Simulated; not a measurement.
# Y3Mn3Ge3, r2SCAN: a self-consistent calculation at fixed positions

Program: an electronic-structure code (development build), plane waves with its own PAW datasets. The cell is a crystal's, with a point defect. It was generated, and needn't be a real material.

## Input

Lengths are in Å, energies in eV and positions fractional. Keys for the starting density, mixing and convergence are left out.

```yaml
crystal:
  lattice:
    - [7.023378, 0.022515, -0.009478]
    - [-3.49219, 6.013358, -0.075553]
    - [-0.005262, -0.051474, 3.909925]
  atoms:
    - { symbol: "Y", position: [0.609579, 0.99889, 0.461721] }
    - { symbol: "Y", position: [0.356573, 0.412187, 0.515982] }
    - { symbol: "Y", position: [0.989047, 0.589526, 0.458477] }
    - { symbol: Mn, position: [0.226557, 0.004523, 0.913688] }
    - { symbol: Mn, position: [0.731477, 0.756842, 0.023772] }
    - { symbol: Mn, position: [0.955473, 0.227301, 0.965829] }
    - { symbol: Ge, position: [0.304779, 0.648622, 0.996842] }
    - { symbol: Ge, position: [0.602063, 0.35071, 0.9779] }
    - { symbol: Ge, position: [0.988541, 0.991874, 0.415819] }
kpoints:
  mp_grid: { grid: [3, 3, 5], shift: [0.0, 0.0, 0.0] }
magnetization:
  spin_polarized: false
scf:
  occupations: { method: fermi_dirac, width: 0.0376 }
  lower_state_search: "off"
hamiltonian:
  pseudopotentials: { kind: paw }
  xc: r2scan
basis:
  ecutwfc: 500
```

## Result

- Free energy: -36199.5084 eV per cell, -4022.1676 eV per atom (its zero depends on the PAW datasets)
- Energy extrapolated to zero smearing: -36199.4749 eV per cell
- Valence electrons: 120
- k-points at the start of the run: 23
- Spin: not polarised

Electrons near each atom are the smooth valence density's integral over a sphere (radii in Å: Y 1.40, Mn 1.40, Ge 1.40). The spheres may overlap, only waves up to 11 Å⁻¹ are summed, and the values aren't ionic charges.

| Atom | Electrons |
|---|---|
| Y 1 | 9.00 |
| Y 2 | 9.12 |
| Y 3 | 8.96 |
| Mn 4 | 14.41 |
| Mn 5 | 14.58 |
| Mn 6 | 14.43 |
| Ge 7 | 13.33 |
| Ge 8 | 13.19 |
| Ge 9 | 13.42 |

Long-wave Fourier components of the smooth valence density, as the integral over the cell of the density times exp(-iG·r), in electrons:

| h k l | d, Å | Re | Im |
|---|---|---|---|
| 1 0 0 | 6.084 | 8.17 | -0.36 |
| 1 -1 0 | 6.051 | 13.8 | 3.91 |
| 0 1 0 | 6.023 | 7.51 | 0.52 |
| 0 0 1 | 3.909 | 26.3 | 0.37 |
| 2 -1 0 | 3.512 | 3.05 | 13.7 |
| 1 1 0 | 3.495 | 15.8 | -1.99 |
| 1 -2 0 | 3.476 | 14.3 | -5.79 |
| 0 1 -1 | 3.319 | -12.1 | 0.36 |
| 1 0 -1 | 3.312 | -15.5 | 4.77 |
| 1 -1 1 | 3.300 | 4.50 | -4.41 |
| 1 -1 -1 | 3.267 | -4.99 | 2.44 |
| 1 0 1 | 3.266 | 0.27 | -3.03 |
| 0 1 1 | 3.240 | 1.07 | -1.21 |
| 2 0 0 | 3.042 | -1.49 | -0.93 |

This state isn't known to be the ground state. Spin polarisation was switched off, and a magnetic state may lie much lower.
